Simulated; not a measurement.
# S4CdAl2, a composed functional: a self-consistent calculation at fixed positions

Program: an electronic-structure code (development build), plane waves with its own PAW datasets. The cell is strained, with displaced atoms. It was generated, and needn't be a real material.

## Input

Lengths are in Å, energies in eV and positions fractional. Keys for the starting density, mixing and convergence are left out.

```yaml
crystal:
  lattice:
    - [0.023147, 5.389717, 0.0022]
    - [5.477813, 0.023147, 0.062738]
    - [2.692298, 2.704391, -4.965566]
  atoms:
    - { symbol: S, position: [0.404297, 0.343469, 0.744669] }
    - { symbol: S, position: [0.61377, 0.128654, 0.241713] }
    - { symbol: S, position: [0.90199, 0.878011, 0.757055] }
    - { symbol: S, position: [0.100631, 0.631968, 0.289412] }
    - { symbol: Cd, position: [0.479893, 0.48855, 0.993331] }
    - { symbol: Al, position: [0.741109, 0.266079, 0.511879] }
    - { symbol: Al, position: [0.992016, 0.011838, 0.002863] }
kpoints:
  mp_grid: { grid: [4, 4, 4], shift: [0.0, 0.5, 0.0] }
magnetization:
  spin_polarized: false
scf:
  occupations: { method: fermi_dirac, width: 0.1294 }
  lower_state_search: "off"
hamiltonian:
  pseudopotentials: { kind: paw }
  xc: { exchange: slater, correlation: pbe }
total_charge: 2
basis:
  ecutwfc: 420
```

## Result

- Free energy: -12488.6671 eV per cell, -1784.0953 eV per atom (its zero depends on the PAW datasets)
- Energy extrapolated to zero smearing: -12488.5070 eV per cell
- Valence electrons: 48
- k-points at the start of the run: 32
- Spin: not polarised

Electrons near each atom are the smooth valence density's integral over a sphere (radii in Å: S 1.32, Cd 1.40, Al 1.40). The spheres may overlap, only waves up to 11 Å⁻¹ are summed, and the values aren't ionic charges.

| Atom | Electrons |
|---|---|
| S 1 | 5.51 |
| S 2 | 5.19 |
| S 3 | 5.08 |
| S 4 | 5.11 |
| Cd 5 | 19.01 |
| Al 6 | 2.55 |
| Al 7 | 2.35 |

Long-wave Fourier components of the smooth valence density, as its integral over the cell times exp(-iG·r), in electrons:

| h k l | d, Å | Re | Im |
|---|---|---|---|
| 0 0 1 | 4.997 | 16.1 | 0.95 |
| 0 1 0 | 4.850 | -14.7 | -3.29 |
| 0 1 1 | 4.757 | -13.2 | -0.76 |
| 1 0 0 | 4.745 | -15.1 | -0.30 |
| 1 0 1 | 4.742 | -15.4 | -3.35 |
| 1 1 1 | 3.858 | 14.9 | 4.32 |
| 1 -1 0 | 3.825 | 15.0 | -2.12 |
| 1 1 0 | 3.079 | 14.4 | 13.2 |
| 1 -1 1 | 3.061 | 15.6 | 11.7 |
| 1 1 2 | 3.029 | 12.7 | -6.42 |
| 1 -1 -1 | 3.015 | 14.1 | -9.39 |
| 0 1 -1 | 2.876 | -12.4 | -0.76 |
| 1 0 -1 | 2.835 | -13.0 | -0.64 |
| 1 0 2 | 2.833 | -11.4 | -1.28 |

This state isn't known to be the ground state.
